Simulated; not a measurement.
# PtF6ZnP, r2SCAN: a self-consistent calculation at fixed positions

Program: an electronic-structure code (development build), plane waves with its own PAW datasets. The cell is a crystal's, with a point defect. It was generated, and needn't be a real material.

## Input

Lengths are in Å, energies in eV and positions fractional. Keys for the starting density, mixing and convergence are left out.

```yaml
crystal:
  lattice:
    - [2.653572, 4.610436, 0.011936]
    - [-2.673699, 4.622057, 0.008521]
    - [0.009868, -3.066573, 4.912645]
  atoms:
    - { symbol: Pt, position: [0.973469, 0.037177, 0.997603] }
    - { symbol: F, position: [0.193852, 0.653591, 0.728515] }
    - { symbol: F, position: [0.855125, 0.224187, 0.731678] }
    - { symbol: F, position: [0.615811, 0.922136, 0.772966] }
    - { symbol: F, position: [0.771872, 0.388586, 0.252854] }
    - { symbol: F, position: [0.159784, 0.776575, 0.299315] }
    - { symbol: F, position: [0.341419, 0.131436, 0.256901] }
    - { symbol: Zn, position: [0.537374, 0.535888, 0.513519] }
    - { symbol: P, position: [0.280934, 0.283263, 0.927333] }
kpoints:
  mp_grid: { grid: [4, 4, 4], shift: [0.5, 0.0, 0.0] }
magnetization:
  spin_polarized: false
scf:
  occupations: { method: fermi_dirac }
  lower_state_search: "off"
hamiltonian:
  pseudopotentials: { kind: paw }
  xc: r2scan
basis:
  ecutwfc: 500
```

## Result

- Free energy: -21471.3881 eV per cell, -2385.7098 eV per atom (its zero depends on the PAW datasets)
- Energy extrapolated to zero smearing: -21471.2785 eV per cell
- Valence electrons: 77
- k-points at the start of the run: 32
- Spin: not polarised

Electrons near each atom are the smooth valence density's integral over a sphere (radii in Å: Pt 1.40, F 0.96, Zn 1.40, P 1.39). The spheres may overlap, only waves up to 11 Å⁻¹ are summed, and the values aren't ionic charges.

| Atom | Electrons |
|---|---|
| Pt 1 | 17.39 |
| F 2 | 6.67 |
| F 3 | 6.79 |
| F 4 | 6.77 |
| F 5 | 6.76 |
| F 6 | 6.69 |
| F 7 | 6.70 |
| Zn 8 | 11.27 |
| P 9 | 3.94 |

Long-wave Fourier components of the smooth valence density, as its integral over the cell times exp(-iG·r), in electrons:

| h k l | d, Å | Re | Im |
|---|---|---|---|
| 0 0 1 | 4.919 | 4.10 | 2.40 |
| 0 1 0 | 4.413 | 6.72 | -4.23 |
| 1 0 0 | 4.401 | 5.80 | 0.50 |
| 1 1 -1 | 4.400 | 6.89 | 3.46 |
| 1 1 0 | 3.921 | 25.0 | -4.32 |
| 0 1 -1 | 3.916 | 25.4 | -9.93 |
| 1 0 -1 | 3.901 | 25.2 | 0.37 |
| 0 1 1 | 2.885 | 15.0 | -5.00 |
| 1 0 1 | 2.884 | 10.2 | 0.75 |
| 1 1 -2 | 2.876 | 14.3 | -0.36 |
| 1 2 -1 | 2.670 | 2.03 | -6.64 |
| 1 -1 0 | 2.664 | 1.47 | 1.69 |
| 2 1 -1 | 2.660 | 7.42 | -4.82 |
| 1 1 1 | 2.492 | -6.88 | 3.11 |

This state isn't known to be the ground state.
